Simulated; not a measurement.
# C2H5, a composed functional: a self-consistent calculation at fixed positions

Program: an electronic-structure code (development build), plane waves with its own PAW datasets. The system is an isolated atom, molecule or cluster in a periodic box.

## Input

Lengths are in Å, energies in eV and positions fractional. Keys for the starting density, mixing and convergence are left out.

```yaml
crystal:
  lattice:
    - [10.553187, 0.0, 0.0]
    - [0.0, 10.020231, 0.0]
    - [0.0, 0.0, 10.970599]
  atoms:
    - { symbol: C, position: [0.528370246, 0.525800542, 0.436222072], spin: 0.0 }
    - { symbol: C, position: [0.487694636, 0.577983345, 0.558169512], spin: 1.0 }
    - { symbol: H, position: [0.455069923, 0.543554069, 0.369870978], spin: 0.0 }
    - { symbol: H, position: [0.538706847, 0.422016655, 0.441034386], spin: 0.0 }
    - { symbol: H, position: [0.612055635, 0.572940052, 0.408463506], spin: 0.0 }
    - { symbol: H, position: [0.542182061, 0.534801559, 0.630129022], spin: 0.0 }
    - { symbol: H, position: [0.387944365, 0.553133259, 0.571617102], spin: 0.0 }
kpoints:
  mp_grid: { grid: [1, 1, 1], shift: [0, 0, 0] }
magnetization:
  spin_polarized: true
scf:
  occupations: { method: fermi_dirac, width: 0.0284 }
hamiltonian:
  pseudopotentials: { kind: paw }
  xc: { exchange: pbe, correlation: pbe, exx: { coeff: 0.326 } }
basis:
  ecutwfc: 420
```

## Result

- Free energy: -580.8672 eV per cell, -82.9810 eV per atom (its zero depends on the PAW datasets)
- Valence electrons: 13
- k-points at the start of the run: 1
- Spin: collinear
- Total spin moment of the cell: about 1.0 μB

Electrons near each atom are the smooth valence density's integral over a sphere (radii in Å: C 1.06, H 0.66). The spheres may overlap, only waves up to 11 Å⁻¹ are summed, and the values aren't ionic charges. The spin moments are the program's own, from other spheres that don't overlap.

| Atom | Electrons | Spin moment, μB |
|---|---|---|
| C 1 | 4.79 | 0.00 |
| C 2 | 4.29 | 0.17 |
| H 3 | 0.90 | 0.00 |
| H 4 | 0.93 | 0.02 |
| H 5 | 0.94 | 0.01 |
| H 6 | 0.91 | 0.00 |
| H 7 | 0.88 | 0.00 |

Long-wave Fourier components of the smooth valence density, as its integral over the cell times exp(-iG·r), in electrons:

| h k l | d, Å | Re | Im |
|---|---|---|---|
| 0 0 1 | 10.971 | -11.0 | -0.56 |
| 1 0 0 | 10.553 | -11.9 | 0.60 |
| 0 1 0 | 10.020 | -11.6 | 3.23 |
| 1 0 1 | 7.606 | 10.8 | -0.01 |
| 1 0 -1 | 7.606 | 9.42 | -0.98 |
| 0 1 1 | 7.399 | 9.35 | -2.10 |
| 0 1 -1 | 7.399 | 10.3 | -3.35 |
| 1 1 0 | 7.266 | 10.7 | -3.47 |
| 1 -1 0 | 7.266 | 10.5 | 2.36 |
| 1 1 1 | 6.058 | -9.21 | 2.55 |
| 1 1 -1 | 6.058 | -8.93 | 3.31 |
| 1 -1 1 | 6.058 | -9.92 | -2.74 |
| 1 -1 -1 | 6.058 | -7.85 | -1.26 |
| 0 0 2 | 5.485 | 6.34 | 0.86 |

This state isn't known to be the ground state.
